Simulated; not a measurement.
# Ag4Ta2Se8K2, PBEsol: a self-consistent calculation at fixed positions

Program: an electronic-structure code (development build), plane waves with its own PAW datasets. The cell is a slab in vacuum. It was generated, and needn't be a real material.

## Input

Lengths are in Å, energies in eV and positions fractional. Keys for the starting density, mixing and convergence are left out.

```yaml
crystal:
  lattice:
    - [5.914691, 0.0, 0.0]
    - [0.002967, -8.053779, 0.0]
    - [0.0, 0.0, 25.45462288]
  atoms:
    - { symbol: Ag, position: [0.655159, 0.748913, 0.58759009] }
    - { symbol: Ag, position: [0.658174, 0.244002, 0.42568132] }
    - { symbol: Ta, position: [0.159217, 0.754054, 0.58732078] }
    - { symbol: Ta, position: [0.163767, 0.261249, 0.41779315] }
    - { symbol: Se, position: [0.386259, 0.747911, 0.66607245] }
    - { symbol: Se, position: [0.413408, 0.251879, 0.33392756] }
    - { symbol: K, position: [0.404249, 0.754981, 0.358703] }
    - { symbol: K, position: [0.418755, 0.23474, 0.64211489] }
    - { symbol: Se, position: [0.401365, 0.758467, 0.50566862] }
    - { symbol: Se, position: [0.404941, 0.256031, 0.49670395] }
    - { symbol: Ag, position: [0.128759, 0.984167, 0.50302291] }
    - { symbol: Ag, position: [0.149791, 0.501853, 0.50085079] }
    - { symbol: Se, position: [0.905072, 0.988793, 0.58593748] }
    - { symbol: Se, position: [0.913299, 0.998986, 0.41868678] }
    - { symbol: Se, position: [0.893663, 0.469366, 0.58275467] }
    - { symbol: Se, position: [0.912586, 0.505676, 0.41681076] }
kpoints:
  mp_grid: { grid: [3, 3, 1], shift: [0.5, 0.0, 0.0] }
magnetization:
  spin_polarized: false
scf:
  occupations: { method: gaussian, width: 0.0803 }
  lower_state_search: "off"
hamiltonian:
  pseudopotentials: { kind: paw }
  xc: pbesol
efield:
  axis: 3
  dipole_correction: true
basis:
  ecutwfc: 420
```

## Result

- Free energy: -96135.1669 eV per cell, -6008.4479 eV per atom (its zero depends on the PAW datasets)
- Energy extrapolated to zero smearing: -96135.1669 eV per cell
- Valence electrons: 248
- k-points at the start of the run: 5
- Spin: not polarised

Electrons near each atom are the smooth valence density's integral over a sphere (radii in Å: Ag 1.40, Ta 1.40, Se 1.40, K 1.40). The spheres may overlap, only waves up to 11 Å⁻¹ are summed, and the values aren't ionic charges.

| Atom | Electrons |
|---|---|
| Ag 1 | 18.28 |
| Ag 2 | 18.31 |
| Ta 3 | 11.24 |
| Ta 4 | 11.19 |
| Se 5 | 15.08 |
| Se 6 | 14.92 |
| K 7 | 7.76 |
| K 8 | 7.76 |
| Se 9 | 15.21 |
| Se 10 | 15.28 |
| Ag 11 | 18.31 |
| Ag 12 | 18.30 |
| Se 13 | 15.24 |
| Se 14 | 15.12 |
| Se 15 | 14.95 |
| Se 16 | 15.12 |

Long-wave Fourier components of the smooth valence density, as its integral over the cell times exp(-iG·r), in electrons:

| h k l | d, Å | Re | Im |
|---|---|---|---|
| 0 0 1 | 25.455 | -207 | 2.80 |
| 0 0 2 | 12.727 | 112 | -3.77 |
| 0 0 3 | 8.485 | -22.3 | 2.08 |
| 0 1 0 | 8.054 | 0.98 | 0.79 |
| 0 1 1 | 7.679 | -43.4 | 1.28 |
| 0 1 -1 | 7.679 | 41.9 | -1.40 |
| 0 1 2 | 6.806 | 59.5 | -3.61 |
| 0 1 -2 | 6.806 | -59.3 | 0.21 |
| 0 0 4 | 6.364 | -21.3 | 1.63 |
| 1 0 0 | 5.915 | 2.81 | -24.7 |
| 0 1 3 | 5.841 | -47.3 | 4.83 |
| 0 1 -3 | 5.841 | 48.6 | 1.96 |
| 1 0 1 | 5.761 | -13.5 | 18.8 |
| 1 0 -1 | 5.761 | -12.9 | 18.5 |

This state isn't known to be the ground state.
